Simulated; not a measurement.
# La4Bi2, PBE: a self-consistent calculation at fixed positions

Program: an electronic-structure code (development build), plane waves with its own PAW datasets. The cell is a crystal's, with a point defect. It was generated, and needn't be a real material.

## Input

Lengths are in Å, energies in eV and positions fractional. Keys for the starting density, mixing and convergence are left out.

```yaml
crystal:
  lattice:
    - [0.024943, 4.935577, -0.087723]
    - [5.051736, 0.024943, -0.058095]
    - [2.640128, 2.633961, -8.931028]
  atoms:
    - { symbol: La, position: [0.486596, 0.976294, 0.01267] }
    - { symbol: La, position: [0.982912, 0.498449, 0.009334] }
    - { symbol: La, position: [0.361755, 0.343685, 0.335581] }
    - { symbol: Bi, position: [0.64609, 0.653144, 0.669344] }
    - { symbol: La, position: [0.154782, 0.142802, 0.728085] }
    - { symbol: Bi, position: [0.865622, 0.868286, 0.273246] }
kpoints:
  mp_grid: { grid: [4, 4, 2], shift: [0.0, 0.0, 0.5] }
magnetization:
  spin_polarized: false
scf:
  occupations: { method: fermi_dirac }
  lower_state_search: "off"
hamiltonian:
  pseudopotentials: { kind: paw }
  xc: pbe
basis:
  ecutwfc: 420
```

## Result

- Free energy: -49795.6098 eV per cell, -8299.2683 eV per atom (its zero depends on the PAW datasets)
- Energy extrapolated to zero smearing: -49795.4666 eV per cell
- Valence electrons: 74
- k-points at the start of the run: 16
- Spin: not polarised

Electrons near each atom are the smooth valence density's integral over a sphere (radii in Å: La 1.40, Bi 1.40). The spheres may overlap, only waves up to 11 Å⁻¹ are summed, and the values aren't ionic charges.

| Atom | Electrons |
|---|---|
| La 1 | 8.32 |
| La 2 | 8.31 |
| La 3 | 8.19 |
| Bi 4 | 12.83 |
| La 5 | 8.27 |
| Bi 6 | 12.94 |

Long-wave Fourier components of the smooth valence density, as its integral over the cell times exp(-iG·r), in electrons:

| h k l | d, Å | Re | Im |
|---|---|---|---|
| 0 0 1 | 8.852 | 4.31 | -1.63 |
| 0 1 1 | 4.886 | 4.06 | -6.87 |
| 0 1 0 | 4.828 | 1.62 | 7.45 |
| 1 0 1 | 4.796 | 5.74 | -7.58 |
| 1 0 0 | 4.710 | 0.04 | 6.61 |
| 0 0 2 | 4.426 | -12.5 | -4.10 |
| 0 1 2 | 3.881 | 2.46 | -1.19 |
| 1 0 2 | 3.852 | 2.67 | -1.38 |
| 0 1 -1 | 3.795 | 2.26 | 4.24 |
| 1 0 -1 | 3.721 | 1.91 | 3.37 |
| 1 1 1 | 3.546 | 18.3 | -1.83 |
| 1 -1 0 | 3.513 | 18.5 | -0.57 |
| 1 1 2 | 3.339 | -19.9 | -0.87 |
| 1 -1 1 | 3.275 | -17.6 | 0.17 |

This state isn't known to be the ground state.
